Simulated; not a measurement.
# Y2Rh4, a composed functional: a self-consistent calculation at fixed positions

Program: an electronic-structure code (development build), plane waves with its own PAW datasets. The cell matches entry 1523667 of the Crystallography Open Database, at 1.020 times its volume per atom.

## Input

Lengths are in Å, energies in eV and positions fractional. Keys for the starting density, mixing and convergence are left out.

```yaml
crystal:
  lattice:
    - [0.0, 3.774453, 3.774453]
    - [3.774453, 0.0, 3.774453]
    - [3.774453, 3.774453, 0.0]
  atoms:
    - { symbol: "Y", position: [0.0, 0.0, 0.0] }
    - { symbol: "Y", position: [0.25, 0.25, 0.25] }
    - { symbol: Rh, position: [0.625, 0.625, 0.625] }
    - { symbol: Rh, position: [0.125, 0.625, 0.625] }
    - { symbol: Rh, position: [0.625, 0.625, 0.125] }
    - { symbol: Rh, position: [0.625, 0.125, 0.625] }
kpoints:
  mp_grid: { grid: [4, 4, 4], shift: [0.0, 0.0, 0.0] }
magnetization:
  spin_polarized: false
scf:
  occupations: { method: fermi_dirac }
  lower_state_search: "off"
hamiltonian:
  pseudopotentials: { kind: paw }
  xc:
    exchange: { pbe: { weight: 1.0, kappa: 0.59, mu: 0.1195 } }
    correlation: { pbe: { weight: 1.0, beta: 0.0488 } }
basis:
  ecutwfc: 420
```

## Result

- Free energy: -32914.5245 eV per cell, -5485.7541 eV per atom (its zero depends on the PAW datasets)
- Energy extrapolated to zero smearing: -32914.4486 eV per cell
- Valence electrons: 90
- k-points at the start of the run: 8
- Spin: not polarised

Electrons near each atom are the smooth valence density's integral over a sphere (radii in Å: Y 1.40, Rh 1.40). The spheres may overlap, only waves up to 11 Å⁻¹ are summed, and the values aren't ionic charges.

| Atom | Electrons |
|---|---|
| Y 1 | 8.94 |
| Y 2 | 8.94 |
| Rh 3 | 16.35 |
| Rh 4 | 16.35 |
| Rh 5 | 16.35 |
| Rh 6 | 16.35 |

Long-wave Fourier components of the smooth valence density, as its integral over the cell times exp(-iG·r), in electrons:

| h k l | d, Å | Re | Im |
|---|---|---|---|
| 0 0 1 | 4.358 | -11.7 | 11.7 |
| 0 1 0 | 4.358 | -11.7 | 11.7 |
| 1 0 0 | 4.358 | -11.7 | 11.7 |
| 1 1 1 | 4.358 | -11.7 | -11.7 |
| 1 2 1 | 2.669 | 8.92 | 0.00 |
| 2 1 1 | 2.669 | 8.92 | 0.00 |
| 0 1 -1 | 2.669 | 8.92 | 0.00 |
| 1 0 -1 | 2.669 | 8.92 | 0.00 |
| 1 1 2 | 2.669 | 8.92 | 0.00 |
| 1 -1 0 | 2.669 | 8.92 | 0.00 |
| 0 1 2 | 2.276 | 14.9 | 14.9 |
| 0 2 1 | 2.276 | 14.9 | 14.9 |
| 1 0 2 | 2.276 | 14.9 | 14.9 |
| 1 1 -1 | 2.276 | 14.9 | -14.9 |

This state isn't known to be the ground state.
